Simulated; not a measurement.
# Cu4Cl4O2, r2SCAN: a self-consistent calculation at fixed positions

Program: an electronic-structure code (development build), plane waves with its own PAW datasets. The cell matches entry 9004694 of the Crystallography Open Database, at 1.001 times its volume per atom.

## Input

Lengths are in Å, energies in eV and positions fractional. Keys for the starting density, mixing and convergence are left out.

```yaml
crystal:
  lattice:
    - [0.0, 4.79994545, 4.85151151]
    - [3.73571388, 0.0, 4.85151151]
    - [3.73571388, 4.79994545, 0.0]
  atoms:
    - { symbol: Cu, position: [0.5, 0.5, 0.5], spin: 1.0 }
    - { symbol: Cu, position: [0.5, 0.5, 0.0], spin: 1.0 }
    - { symbol: Cu, position: [0.0, 0.5, 0.5], spin: -1.0 }
    - { symbol: Cu, position: [0.5, 0.0, 0.5], spin: -1.0 }
    - { symbol: Cl, position: [0.32431, 0.32431, 0.92569] }
    - { symbol: Cl, position: [0.92569, 0.92569, 0.32431] }
    - { symbol: Cl, position: [0.67569, 0.67569, 0.07431] }
    - { symbol: Cl, position: [0.07431, 0.07431, 0.67569] }
    - { symbol: O, position: [0.625, 0.625, 0.625] }
    - { symbol: O, position: [0.375, 0.375, 0.375] }
kpoints:
  mp_grid: { grid: [4, 4, 4], shift: [0.5, 0.0, 0.5] }
magnetization:
  spin_polarized: true
scf:
  occupations: { method: fermi_dirac, width: 0.1054 }
hamiltonian:
  pseudopotentials: { kind: paw }
  xc: r2scan
basis:
  ecutwfc: 500
```

## Result

- Free energy: -31998.5058 eV per cell, -3199.8506 eV per atom (its zero depends on the PAW datasets)
- Energy extrapolated to zero smearing: -31998.5004 eV per cell
- Valence electrons: 116
- k-points at the start of the run: 20
- Spin: collinear
- Total spin moment of the cell: about 0.0 μB

Electrons near each atom are the smooth valence density's integral over a sphere (radii in Å: Cu 1.40, Cl 1.28, O 0.95). The spheres may overlap, only waves up to 11 Å⁻¹ are summed, and the values aren't ionic charges. The spin moments are the program's own, from other spheres that don't overlap.

| Atom | Electrons | Spin moment, μB |
|---|---|---|
| Cu 1 | 18.75 | 0.57 |
| Cu 2 | 18.75 | 0.57 |
| Cu 3 | 18.75 | -0.57 |
| Cu 4 | 18.75 | -0.57 |
| Cl 5 | 6.26 | 0.14 |
| Cl 6 | 6.26 | -0.14 |
| Cl 7 | 6.26 | 0.14 |
| Cl 8 | 6.26 | -0.14 |
| O 9 | 5.71 | 0.00 |
| O 10 | 5.71 | 0.00 |

Long-wave Fourier components of the smooth valence density, as the integral over the cell of the density times exp(-iG·r), in electrons:

| h k l | d, Å | Re | Im |
|---|---|---|---|
| 0 0 1 | 5.039 | -36.6 | 0.00 |
| 0 1 0 | 5.039 | -36.6 | 0.00 |
| 1 0 0 | 5.039 | -36.6 | 0.00 |
| 1 1 1 | 5.039 | 36.6 | 0.00 |
| 0 1 -1 | 3.412 | -3.68 | 0.00 |
| 2 1 1 | 3.412 | 3.68 | 0.00 |
| 1 0 -1 | 2.960 | -2.21 | 0.00 |
| 1 2 1 | 2.960 | 2.21 | 0.00 |
| 1 1 2 | 2.948 | -22.4 | 0.00 |
| 1 -1 0 | 2.948 | 22.4 | 0.00 |
| 1 1 -1 | 2.836 | 14.7 | 0.00 |
| 1 2 0 | 2.836 | -14.7 | 0.00 |
| 2 1 0 | 2.836 | -14.7 | 0.00 |
| 2 2 1 | 2.836 | -14.7 | 0.00 |

This state isn't known to be the ground state.
